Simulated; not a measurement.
# Tb2Ge2S8K2, r2SCAN: a self-consistent calculation at fixed positions

Program: an electronic-structure code (development build), plane waves with its own PAW datasets. The cell is strained, with displaced atoms. It was generated, and needn't be a real material.

## Input

Lengths are in Å, energies in eV and positions fractional. Keys for the starting density, mixing and convergence are left out.

```yaml
crystal:
  lattice:
    - [6.536113, 0.000398, 0.030882]
    - [0.000409, 6.565142, 0.08061]
    - [-2.651171, 0.099325, 8.412865]
  atoms:
    - { symbol: Tb, position: [0.230389, 0.129931, 0.55611] }
    - { symbol: Tb, position: [0.77056, 0.641298, 0.446438] }
    - { symbol: Ge, position: [0.220275, 0.600181, 0.330674] }
    - { symbol: Ge, position: [0.782245, 0.097145, 0.678057] }
    - { symbol: S, position: [0.018202, 0.873869, 0.289933] }
    - { symbol: S, position: [0.982468, 0.370808, 0.707528] }
    - { symbol: S, position: [0.03888, 0.861694, 0.730628] }
    - { symbol: S, position: [0.962453, 0.367183, 0.283177] }
    - { symbol: S, position: [0.577379, 0.10191, 0.84199] }
    - { symbol: S, position: [0.414839, 0.611672, 0.160395] }
    - { symbol: S, position: [0.566763, 0.034531, 0.425174] }
    - { symbol: S, position: [0.436506, 0.532834, 0.57508] }
    - { symbol: K, position: [0.261965, 0.116512, 0.063803] }
    - { symbol: K, position: [0.731647, 0.618932, 0.939203] }
kpoints:
  mp_grid: { grid: [3, 3, 2], shift: [0.5, 0.5, 0.0] }
magnetization:
  spin_polarized: false
scf:
  occupations: { method: fermi_dirac, width: 0.0738 }
  lower_state_search: standard
hamiltonian:
  pseudopotentials: { kind: paw }
  xc: r2scan
basis:
  ecutwfc: 500
```

## Result

- Free energy: -38859.5919 eV per cell, -2775.6851 eV per atom (its zero depends on the PAW datasets)
- Energy extrapolated to zero smearing: -38859.5885 eV per cell
- Valence electrons: 132
- k-points at the start of the run: 10
- Spin: not polarised

Electrons near each atom are the smooth valence density's integral over a sphere (radii in Å: Tb 1.40, Ge 1.40, S 1.32, K 1.40). The spheres may overlap, only waves up to 11 Å⁻¹ are summed, and the values aren't ionic charges.

| Atom | Electrons |
|---|---|
| Tb 1 | 16.63 |
| Tb 2 | 16.64 |
| Ge 3 | 13.43 |
| Ge 4 | 13.36 |
| S 5 | 5.42 |
| S 6 | 5.41 |
| S 7 | 5.39 |
| S 8 | 5.39 |
| S 9 | 5.34 |
| S 10 | 5.34 |
| S 11 | 5.36 |
| S 12 | 5.39 |
| K 13 | 7.81 |
| K 14 | 7.81 |

Long-wave Fourier components of the smooth valence density, as its integral over the cell times exp(-iG·r), in electrons:

| h k l | d, Å | Re | Im |
|---|---|---|---|
| 0 0 1 | 8.423 | -38.3 | 0.45 |
| 0 1 0 | 6.564 | 1.22 | 1.30 |
| 1 0 0 | 6.243 | 9.21 | -0.27 |
| 1 0 -1 | 5.925 | 9.33 | 0.20 |
| 0 1 1 | 5.239 | 20.3 | 21.5 |
| 0 1 -1 | 5.118 | -19.8 | -22.5 |
| 1 1 0 | 4.540 | -12.0 | -6.15 |
| 1 -1 0 | 4.507 | 12.3 | -5.79 |
| 1 0 1 | 4.428 | -23.1 | 0.36 |
| 1 -1 -1 | 4.420 | -6.27 | -2.75 |
| 1 1 -1 | 4.376 | 6.59 | -2.85 |
| 0 0 2 | 4.212 | 4.83 | 0.78 |
| 1 0 -2 | 4.099 | -1.00 | -0.52 |
| 1 1 1 | 3.701 | 6.73 | 2.16 |

This state isn't known to be the ground state.
